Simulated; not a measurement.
# Tl2Ga4Se4, PBE0: a self-consistent calculation at fixed positions

Program: an electronic-structure code (development build), plane waves with its own PAW datasets. The cell is a known structure type with other elements put in, then strained and with its atoms displaced. It was generated, and needn't be a real material.

## Input

Lengths are in Å, energies in eV and positions fractional. Keys for the starting density, mixing and convergence are left out.

```yaml
crystal:
  lattice:
    - [0.159203, 7.164138, -0.042725]
    - [6.995253, 0.159203, -0.076696]
    - [3.633844, 3.693209, -5.369781]
  atoms:
    - { symbol: Tl, position: [0.005651, 0.086195, 0.910092] }
    - { symbol: Tl, position: [0.755999, 0.281084, 0.478847] }
    - { symbol: Ga, position: [0.599848, 0.435699, 0.149718] }
    - { symbol: Ga, position: [0.186922, 0.507065, 0.615532] }
    - { symbol: Ga, position: [0.196073, 0.385659, 0.183053] }
    - { symbol: Ga, position: [0.130773, 0.833518, 0.715816] }
    - { symbol: Se, position: [0.964479, 0.64944, 0.679237] }
    - { symbol: Se, position: [0.403947, 0.621396, 0.209823] }
    - { symbol: Se, position: [0.385974, 0.677832, 0.62878] }
    - { symbol: Se, position: [0.36001, 0.165675, 0.206694] }
kpoints:
  mp_grid: { grid: [2, 2, 2], shift: [0, 0, 0] }
magnetization:
  spin_polarized: false
scf:
  occupations: { method: fermi_dirac }
hamiltonian:
  pseudopotentials: { kind: paw }
  xc: pbe0
basis:
  ecutwfc: 420
```

## Result

The hybrid ran on the mesh above. Its free energy and density were then corrected to a 3×3×4 mesh, by adding the change that a PBE run showed between the two meshes.

- Free energy: -59892.6448 eV per cell, -5989.2645 eV per atom (its zero depends on the PAW datasets)
- Valence electrons: 142
- k-points at the start of the run: 8
- Spin: not polarised

Electrons near each atom are the smooth valence density's integral over a sphere (radii in Å: Tl 1.40, Ga 1.40, Se 1.40). The spheres may overlap, only waves up to 11 Å⁻¹ are summed, and the values aren't ionic charges.

| Atom | Electrons |
|---|---|
| Tl 1 | 11.32 |
| Tl 2 | 11.30 |
| Ga 3 | 12.81 |
| Ga 4 | 14.13 |
| Ga 5 | 12.93 |
| Ga 6 | 13.03 |
| Se 7 | 16.24 |
| Se 8 | 15.78 |
| Se 9 | 15.78 |
| Se 10 | 15.71 |

Long-wave Fourier components of the smooth valence density, as its integral over the cell times exp(-iG·r), in electrons:

| h k l | d, Å | Re | Im |
|---|---|---|---|
| 1 0 1 | 5.966 | -6.21 | 43.8 |
| 1 0 0 | 5.905 | 0.19 | -38.2 |
| 0 1 1 | 5.896 | -26.5 | -6.58 |
| 0 1 0 | 5.782 | -35.7 | 4.09 |
| 0 0 1 | 5.309 | -9.53 | -0.96 |
| 1 1 1 | 5.117 | -12.3 | 1.14 |
| 1 -1 0 | 4.892 | -1.09 | 4.62 |
| 1 1 2 | 3.728 | 27.4 | -10.8 |
| 1 1 0 | 3.642 | 24.2 | 11.1 |
| 1 -1 -1 | 3.611 | 23.5 | 16.4 |
| 1 -1 1 | 3.585 | 32.8 | -25.7 |
| 2 0 1 | 3.579 | 24.1 | 7.53 |
| 0 2 1 | 3.494 | 20.7 | -1.76 |
| 1 0 2 | 3.187 | -21.5 | 41.9 |

This state isn't known to be the ground state.
